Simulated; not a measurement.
# S8PbMo6, PBE: a self-consistent calculation at fixed positions

Program: an electronic-structure code (development build), plane waves with its own PAW datasets. The cell is a slab in vacuum. It was generated, and needn't be a real material.

## Input

Lengths are in Å, energies in eV and positions fractional. Keys for the starting density, mixing and convergence are left out.

```yaml
crystal:
  lattice:
    - [6.625301, 0.0, 0.0]
    - [0.175111, -6.611356, 0.0]
    - [0.0, 0.0, 24.33313891]
  atoms:
    - { symbol: S, position: [0.231265, 0.277504, 0.52158251] }
    - { symbol: S, position: [0.748004, 0.760397, 0.38656034] }
    - { symbol: S, position: [0.107922, 0.385354, 0.38265167] }
    - { symbol: S, position: [0.375444, 0.753466, 0.48479855] }
    - { symbol: S, position: [0.715782, 0.151164, 0.55136653] }
    - { symbol: S, position: [0.846984, 0.624348, 0.52060009] }
    - { symbol: S, position: [0.599319, 0.275804, 0.41943096] }
    - { symbol: S, position: [0.215228, 0.903383, 0.61734833] }
    - { symbol: Pb, position: [0.97392, 0.984467, 0.44785734] }
    - { symbol: Mo, position: [0.376751, 0.258971, 0.61164375] }
    - { symbol: Mo, position: [0.19953, 0.568884, 0.56589967] }
    - { symbol: Mo, position: [0.527504, 0.424841, 0.51983097] }
    - { symbol: Mo, position: [0.54748, 0.786896, 0.57541872] }
    - { symbol: Mo, position: [0.742633, 0.451651, 0.61246892] }
    - { symbol: Mo, position: [0.445544, 0.586728, 0.38639063] }
kpoints:
  mp_grid: { grid: [3, 3, 1], shift: [0.5, 0.5, 0.0] }
magnetization:
  spin_polarized: false
scf:
  occupations: { method: fermi_dirac }
hamiltonian:
  pseudopotentials: { kind: paw }
  xc: pbe
basis:
  ecutwfc: 420
efield:
  axis: 3
  dipole_correction: true
```

## Result

- Free energy: -48854.9764 eV per cell, -3256.9984 eV per atom (its zero depends on the PAW datasets)
- Energy extrapolated to zero smearing: -48854.7655 eV per cell
- Valence electrons: 146
- k-points at the start of the run: 5
- Spin: not polarised

Electrons near each atom are the smooth valence density's integral over a sphere (radii in Å: S 1.32, Pb 1.40, Mo 1.40). The spheres may overlap, only waves up to 11 Å⁻¹ are summed, and the values aren't ionic charges.

| Atom | Electrons |
|---|---|
| S 1 | 5.74 |
| S 2 | 5.26 |
| S 3 | 5.02 |
| S 4 | 5.35 |
| S 5 | 5.43 |
| S 6 | 5.36 |
| S 7 | 5.18 |
| S 8 | 5.28 |
| Pb 9 | 11.81 |
| Mo 10 | 12.58 |
| Mo 11 | 12.86 |
| Mo 12 | 13.14 |
| Mo 13 | 12.55 |
| Mo 14 | 12.51 |
| Mo 15 | 12.32 |

Long-wave Fourier components of the smooth valence density, as its integral over the cell times exp(-iG·r), in electrons:

| h k l | d, Å | Re | Im |
|---|---|---|---|
| 0 0 1 | 24.333 | -125 | 14.1 |
| 0 0 2 | 12.167 | 72.9 | -24.0 |
| 0 0 3 | 8.111 | -13.9 | 27.2 |
| 1 0 0 | 6.623 | -28.9 | -4.02 |
| 0 1 0 | 6.611 | -31.5 | 2.06 |
| 1 0 1 | 6.391 | 26.8 | -3.91 |
| 1 0 -1 | 6.391 | 21.4 | 10.1 |
| 0 1 1 | 6.380 | 32.2 | -5.76 |
| 0 1 -1 | 6.380 | 19.7 | 1.37 |
| 0 0 4 | 6.083 | -27.4 | -24.0 |
| 1 0 2 | 5.817 | -16.7 | 11.5 |
| 1 0 -2 | 5.817 | -7.56 | -13.6 |
| 0 1 2 | 5.809 | -20.6 | 10.8 |
| 0 1 -2 | 5.809 | -4.00 | -6.09 |

This state isn't known to be the ground state.
